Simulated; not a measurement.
# In4Hg2, r2SCAN: a self-consistent calculation at fixed positions

Program: an electronic-structure code (development build), plane waves with its own PAW datasets. The cell is a known structure type with other elements put in, at an estimated volume. It was generated, and needn't be a real material.

## Input

Lengths are in Å, energies in eV and positions fractional. Keys for the starting density, mixing and convergence are left out.

```yaml
crystal:
  lattice:
    - [5.294434, 0.0, 0.0]
    - [-2.647217, 4.585119, 0.0]
    - [0.0, 0.0, 6.323155]
  atoms:
    - { symbol: In, position: [0.0, 0.0, 0.0] }
    - { symbol: In, position: [0.0, 0.0, 0.5] }
    - { symbol: In, position: [0.3333, 0.6667, 0.75] }
    - { symbol: In, position: [0.6666, 0.3333, 0.25] }
    - { symbol: Hg, position: [0.3333, 0.6667, 0.25] }
    - { symbol: Hg, position: [0.6666, 0.3333, 0.75] }
kpoints:
  mp_grid: { grid: [4, 4, 3], shift: [0.0, 0.0, 0.5] }
magnetization:
  spin_polarized: false
scf:
  occupations: { method: gaussian, width: 0.0111 }
  lower_state_search: "off"
hamiltonian:
  pseudopotentials: { kind: paw }
  xc: r2scan
basis:
  ecutwfc: 500
```

## Result

- Free energy: -50102.7454 eV per cell, -8350.4576 eV per atom (its zero depends on the PAW datasets)
- Energy extrapolated to zero smearing: -50102.7450 eV per cell
- Valence electrons: 92
- k-points at the start of the run: 14
- Spin: not polarised

Electrons near each atom are the smooth valence density's integral over a sphere (radii in Å: In 1.40, Hg 1.40). The spheres may overlap, only waves up to 11 Å⁻¹ are summed, and the values aren't ionic charges.

| Atom | Electrons |
|---|---|
| In 1 | 11.35 |
| In 2 | 11.35 |
| In 3 | 11.36 |
| In 4 | 11.36 |
| Hg 5 | 18.60 |
| Hg 6 | 18.60 |

Long-wave Fourier components of the smooth valence density, as its integral over the cell times exp(-iG·r), in electrons:

| h k l | d, Å | Re | Im |
|---|---|---|---|
| 0 1 0 | 4.585 | -6.12 | 0.00 |
| 1 0 0 | 4.585 | -6.14 | -0.01 |
| 1 -1 0 | 4.585 | -6.14 | -0.01 |
| 0 1 1 | 3.712 | 9.85 | 0.00 |
| 0 1 -1 | 3.712 | -9.85 | 0.00 |
| 1 0 1 | 3.712 | -9.85 | 0.00 |
| 1 0 -1 | 3.712 | 9.85 | 0.00 |
| 1 -1 1 | 3.712 | 9.85 | 0.00 |
| 1 -1 -1 | 3.712 | -9.85 | 0.00 |
| 0 0 2 | 3.162 | -26.2 | 0.00 |
| 1 1 0 | 2.647 | 49.1 | 0.01 |
| 1 -2 0 | 2.647 | 49.1 | 0.01 |
| 2 -1 0 | 2.647 | 49.1 | 0.02 |
| 0 1 2 | 2.603 | 30.6 | 0.00 |

This state isn't known to be the ground state.
